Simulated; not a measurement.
# Rb4P6, PBE: a self-consistent calculation at fixed positions

Program: an electronic-structure code (development build), plane waves with its own PAW datasets. The cell is a slab in vacuum. It was generated, and needn't be a real material.

## Input

Lengths are in Å, energies in eV and positions fractional. Keys for the starting density, mixing and convergence are left out.

```yaml
crystal:
  lattice:
    - [8.74961, 0.0, 0.0]
    - [2.407249, -6.407929, 0.0]
    - [0.0, 0.0, 16.424821]
  atoms:
    - { symbol: Rb, position: [0.091552, 0.227467, 0.073799] }
    - { symbol: Rb, position: [0.255023, 0.548236, 0.296803] }
    - { symbol: Rb, position: [0.605459, 0.211582, 0.090451] }
    - { symbol: Rb, position: [0.733186, 0.563141, 0.290679] }
    - { symbol: P, position: [0.356719, 0.993356, 0.213995] }
    - { symbol: P, position: [0.10598, 0.11746, 0.29378] }
    - { symbol: P, position: [0.987912, 0.796786, 0.140148] }
    - { symbol: P, position: [0.214235, 0.706837, 0.080546] }
    - { symbol: P, position: [0.418027, 0.760892, 0.133667] }
    - { symbol: P, position: [0.929628, 0.026892, 0.236854] }
kpoints:
  mp_grid: { grid: [3, 3, 1], shift: [0.5, 0.5, 0.0] }
magnetization:
  spin_polarized: false
scf:
  occupations: { method: fermi_dirac, width: 0.025 }
  lower_state_search: "off"
hamiltonian:
  pseudopotentials: { kind: paw }
  xc: pbe
basis:
  ecutwfc: 420
```

## Result

- Free energy: -17606.0153 eV per cell, -1760.6015 eV per atom (its zero depends on the PAW datasets)
- Energy extrapolated to zero smearing: -17606.0153 eV per cell
- Valence electrons: 66
- k-points at the start of the run: 5
- Spin: not polarised

Electrons near each atom are the smooth valence density's integral over a sphere (radii in Å: Rb 1.40, P 1.39). The spheres may overlap, only waves up to 11 Å⁻¹ are summed, and the values aren't ionic charges.

| Atom | Electrons |
|---|---|
| Rb 1 | 7.46 |
| Rb 2 | 7.45 |
| Rb 3 | 7.44 |
| Rb 4 | 7.43 |
| P 5 | 4.71 |
| P 6 | 4.56 |
| P 7 | 4.73 |
| P 8 | 4.78 |
| P 9 | 4.92 |
| P 10 | 4.78 |

Long-wave Fourier components of the smooth valence density, as its integral over the cell times exp(-iG·r), in electrons:

| h k l | d, Å | Re | Im |
|---|---|---|---|
| 0 0 1 | 16.425 | 21.2 | -49.4 |
| 0 0 2 | 8.212 | -16.7 | -18.3 |
| 1 0 0 | 8.191 | 5.77 | -10.2 |
| 1 0 1 | 7.330 | -5.96 | -8.49 |
| 1 0 -1 | 7.330 | 7.41 | -0.11 |
| 0 1 0 | 6.408 | 0.99 | -0.42 |
| 1 1 0 | 6.219 | 8.47 | -3.95 |
| 0 1 1 | 5.970 | 8.39 | -3.89 |
| 0 1 -1 | 5.970 | 3.69 | -3.98 |
| 1 1 1 | 5.816 | -0.17 | -4.25 |
| 1 1 -1 | 5.816 | 7.98 | 7.77 |
| 1 0 2 | 5.799 | -4.89 | 1.24 |
| 1 0 -2 | 5.799 | 1.50 | -0.46 |
| 0 0 3 | 5.475 | 3.57 | -2.78 |

This state isn't known to be the ground state.
